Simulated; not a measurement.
# S4Sb4I4, BLYP: a self-consistent calculation at fixed positions

Program: an electronic-structure code (development build), plane waves with its own PAW datasets. The cell is strained, with displaced atoms. It was generated, and needn't be a real material.

## Input

Lengths are in Å, energies in eV and positions fractional. Keys for the starting density, mixing and convergence are left out.

```yaml
crystal:
  lattice:
    - [8.265608, 0.002374, 0.00075]
    - [0.002823, 9.814819, -0.001282]
    - [0.000361, -0.000519, 3.974327]
  atoms:
    - { symbol: S, position: [0.836945, 0.038029, 0.251007] }
    - { symbol: S, position: [0.169027, 0.951165, 0.761358] }
    - { symbol: S, position: [0.333988, 0.4594, 0.240351] }
    - { symbol: S, position: [0.64833, 0.552207, 0.751937] }
    - { symbol: Sb, position: [0.107411, 0.132597, 0.240045] }
    - { symbol: Sb, position: [0.883529, 0.876195, 0.724477] }
    - { symbol: Sb, position: [0.6224, 0.379656, 0.24334] }
    - { symbol: Sb, position: [0.386662, 0.619617, 0.762264] }
    - { symbol: I, position: [0.515063, 0.824602, 0.262093] }
    - { symbol: I, position: [0.493517, 0.174448, 0.758916] }
    - { symbol: I, position: [0.006678, 0.668083, 0.250944] }
    - { symbol: I, position: [0.00249, 0.335608, 0.761053] }
kpoints:
  mp_grid: { grid: [2, 2, 5], shift: [0.0, 0.0, 0.5] }
magnetization:
  spin_polarized: false
scf:
  occupations: { method: fermi_dirac }
  lower_state_search: "off"
hamiltonian:
  pseudopotentials: { kind: paw }
  xc: blyp
basis:
  ecutwfc: 420
```

## Result

- Free energy: -59754.7665 eV per cell, -4979.5639 eV per atom (its zero depends on the PAW datasets)
- Energy extrapolated to zero smearing: -59754.7665 eV per cell
- Valence electrons: 152
- k-points at the start of the run: 12
- Spin: not polarised

Electrons near each atom are the smooth valence density's integral over a sphere (radii in Å: S 1.32, Sb 1.40, I 1.40). The spheres may overlap, only waves up to 11 Å⁻¹ are summed, and the values aren't ionic charges.

| Atom | Electrons |
|---|---|
| S 1 | 5.45 |
| S 2 | 5.33 |
| S 3 | 5.41 |
| S 4 | 5.53 |
| Sb 5 | 13.03 |
| Sb 6 | 13.05 |
| Sb 7 | 13.00 |
| Sb 8 | 13.20 |
| I 9 | 15.15 |
| I 10 | 15.13 |
| I 11 | 15.15 |
| I 12 | 15.16 |

Long-wave Fourier components of the smooth valence density, as its integral over the cell times exp(-iG·r), in electrons:

| h k l | d, Å | Re | Im |
|---|---|---|---|
| 0 1 0 | 9.815 | -2.48 | 0.45 |
| 1 0 0 | 8.266 | 0.22 | 0.64 |
| 1 1 0 | 6.324 | 7.47 | 0.45 |
| 1 -1 0 | 6.321 | 10.7 | 2.53 |
| 0 2 0 | 4.907 | -14.4 | 0.23 |
| 1 2 0 | 4.221 | -23.0 | 1.48 |
| 1 -2 0 | 4.219 | 23.8 | -0.71 |
| 2 0 0 | 4.133 | 48.7 | -2.91 |
| 0 0 1 | 3.974 | 1.28 | -0.15 |
| 2 1 0 | 3.810 | -22.9 | 0.88 |
| 2 -1 0 | 3.808 | 20.9 | 1.23 |
| 0 1 -1 | 3.684 | -11.1 | -3.59 |
| 0 1 1 | 3.683 | 6.90 | -3.32 |
| 1 0 1 | 3.582 | 1.45 | -3.48 |

This state isn't known to be the ground state.
